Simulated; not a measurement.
# Ce2Pt2Si4, r2SCAN +U: a self-consistent calculation at fixed positions

Program: an electronic-structure code (development build), plane waves with its own PAW datasets. The cell is strained, with displaced atoms. It was generated, and needn't be a real material.

## Input

Lengths are in Å, energies in eV and positions fractional. Keys for the starting density, mixing and convergence are left out.

```yaml
crystal:
  lattice:
    - [4.296447, -8.0e-05, -0.000366]
    - [2.148379, -8.369796, -0.000809]
    - [0.000361, -0.000317, -4.242139]
  atoms:
    - { symbol: Ce, position: [0.090487, 0.777904, 0.765527], spin: 1.0 }
    - { symbol: Ce, position: [0.879622, 0.215219, 0.220225], spin: 1.0 }
    - { symbol: Pt, position: [0.30756, 0.350162, 0.727355] }
    - { symbol: Pt, position: [0.682533, 0.640679, 0.264952] }
    - { symbol: Si, position: [0.755972, 0.50941, 0.763818] }
    - { symbol: Si, position: [0.244094, 0.502149, 0.248559] }
    - { symbol: Si, position: [0.466298, 0.089726, 0.761323] }
    - { symbol: Si, position: [0.545544, 0.914853, 0.242081] }
kpoints:
  mp_grid: { grid: [4, 2, 4], shift: [0.0, 0.5, 0.5] }
magnetization:
  spin_polarized: true
scf:
  occupations: { method: cold, width: 0.2134 }
hamiltonian:
  pseudopotentials: { kind: paw }
  xc: r2scan
  hubbard:
    projectors: all-electron-ortho-atomic
    sites: [{ species: Ce, l: f, u_eff: 5.78 }]
basis:
  ecutwfc: 500
```

## Result

- Free energy: -40815.9649 eV per cell, -5101.9956 eV per atom (its zero depends on the PAW datasets)
- Energy extrapolated to zero smearing: -40815.9647 eV per cell
- Valence electrons: 76
- k-points at the start of the run: 16
- Spin: collinear
- Total spin moment of the cell: about 2.1 μB

Electrons near each atom are the smooth valence density's integral over a sphere (radii in Å: Ce 1.40, Pt 1.40, Si 1.40). The spheres may overlap, only waves up to 11 Å⁻¹ are summed, and the values aren't ionic charges. The spin moments are the program's own, from other spheres that don't overlap.

| Atom | Electrons | Spin moment, μB |
|---|---|---|
| Ce 1 | 9.34 | 1.00 |
| Ce 2 | 9.32 | 0.99 |
| Pt 3 | 17.48 | 0.00 |
| Pt 4 | 17.53 | 0.00 |
| Si 5 | 3.77 | 0.00 |
| Si 6 | 3.74 | -0.01 |
| Si 7 | 3.70 | 0.00 |
| Si 8 | 3.52 | 0.00 |

Long-wave Fourier components of the smooth valence density, as its integral over the cell times exp(-iG·r), in electrons:

| h k l | d, Å | Re | Im |
|---|---|---|---|
| 0 1 0 | 8.370 | -17.4 | -0.35 |
| 0 0 1 | 4.242 | -0.78 | 0.02 |
| 0 2 0 | 4.185 | -14.0 | -1.32 |
| 1 1 0 | 4.162 | -7.28 | 0.65 |
| 1 0 0 | 4.162 | -3.34 | 0.87 |
| 0 1 1 | 3.784 | 12.3 | 0.35 |
| 0 1 -1 | 3.784 | -7.77 | -0.36 |
| 1 2 0 | 3.404 | 16.8 | 1.51 |
| 1 -1 0 | 3.404 | 16.3 | -0.28 |
| 0 2 1 | 2.979 | -22.5 | -2.19 |
| 0 2 -1 | 2.979 | 21.8 | 0.77 |
| 1 1 1 | 2.971 | -20.6 | -2.36 |
| 1 0 1 | 2.971 | 25.3 | 2.12 |
| 1 0 -1 | 2.970 | -21.8 | -0.24 |

This state isn't known to be the ground state. An open f shell has many self-consistent states, and a run often ends in a higher one.
